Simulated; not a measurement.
# Ba4S8Cd4, r2SCAN: a self-consistent calculation at fixed positions

Program: an electronic-structure code (development build), plane waves with its own PAW datasets. The cell is a known structure type with other elements put in, then strained and with its atoms displaced. It was generated, and needn't be a real material.

## Input

Lengths are in Å, energies in eV and positions fractional. Keys for the starting density, mixing and convergence are left out.

```yaml
crystal:
  lattice:
    - [3.858745, -0.100661, 0.00645]
    - [-0.169638, 6.926568, 0.007944]
    - [0.02106, 0.015391, 13.277288]
  atoms:
    - { symbol: Ba, position: [0.234548, 0.09287, 0.154132] }
    - { symbol: Ba, position: [0.741665, 0.397688, 0.651676] }
    - { symbol: Ba, position: [0.75053, 0.894424, 0.854715] }
    - { symbol: Ba, position: [0.280875, 0.59308, 0.357678] }
    - { symbol: S, position: [0.259532, 0.235687, 0.463744] }
    - { symbol: S, position: [0.781315, 0.254037, 0.965517] }
    - { symbol: S, position: [0.758535, 0.765793, 0.53243] }
    - { symbol: S, position: [0.253159, 0.738793, 0.029096] }
    - { symbol: S, position: [0.27389, 0.665883, 0.746125] }
    - { symbol: S, position: [0.730088, 0.816822, 0.247611] }
    - { symbol: S, position: [0.743994, 0.338809, 0.258223] }
    - { symbol: S, position: [0.261882, 0.14861, 0.754074] }
    - { symbol: Cd, position: [0.241121, 0.895086, 0.591707] }
    - { symbol: Cd, position: [0.753047, 0.584369, 0.110979] }
    - { symbol: Cd, position: [0.727795, 0.101709, 0.399188] }
    - { symbol: Cd, position: [0.24252, 0.40847, 0.893226] }
kpoints:
  mp_grid: { grid: [5, 3, 2], shift: [0.5, 0.0, 0.0] }
magnetization:
  spin_polarized: false
scf:
  occupations: { method: fermi_dirac }
  lower_state_search: "off"
hamiltonian:
  pseudopotentials: { kind: paw }
  xc: r2scan
basis:
  ecutwfc: 500
```

## Result

- Free energy: -64196.9494 eV per cell, -4012.3093 eV per atom (its zero depends on the PAW datasets)
- Energy extrapolated to zero smearing: -64196.9494 eV per cell
- Valence electrons: 168
- k-points at the start of the run: 16
- Spin: not polarised

Electrons near each atom are the smooth valence density's integral over a sphere (radii in Å: Ba 1.40, S 1.32, Cd 1.40). The spheres may overlap, only waves up to 11 Å⁻¹ are summed, and the values aren't ionic charges.

| Atom | Electrons |
|---|---|
| Ba 1 | 7.46 |
| Ba 2 | 7.47 |
| Ba 3 | 7.51 |
| Ba 4 | 7.53 |
| S 5 | 5.64 |
| S 6 | 5.54 |
| S 7 | 5.68 |
| S 8 | 5.48 |
| S 9 | 5.55 |
| S 10 | 5.57 |
| S 11 | 5.58 |
| S 12 | 5.52 |
| Cd 13 | 19.04 |
| Cd 14 | 18.87 |
| Cd 15 | 19.00 |
| Cd 16 | 18.91 |

Long-wave Fourier components of the smooth valence density, as the integral over the cell of the density times exp(-iG·r), in electrons:

| h k l | d, Å | Re | Im |
|---|---|---|---|
| 0 0 1 | 13.277 | -2.23 | -1.20 |
| 0 1 0 | 6.920 | -1.75 | 0.41 |
| 0 0 2 | 6.639 | 9.20 | 2.04 |
| 0 1 1 | 6.143 | -34.3 | -0.26 |
| 0 1 -1 | 6.130 | -32.9 | -1.13 |
| 0 1 2 | 4.796 | 34.2 | 1.77 |
| 0 1 -2 | 4.785 | -26.5 | 0.15 |
| 0 0 3 | 4.426 | -6.70 | 1.29 |
| 1 0 0 | 3.855 | -1.80 | -0.05 |
| 0 1 3 | 3.732 | -2.37 | -1.67 |
| 0 1 -3 | 3.724 | 5.13 | -3.22 |
| 1 0 1 | 3.705 | 36.0 | 2.66 |
| 1 0 -1 | 3.699 | -29.1 | -1.63 |
| 0 2 0 | 3.460 | 6.91 | 0.27 |

This state isn't known to be the ground state.
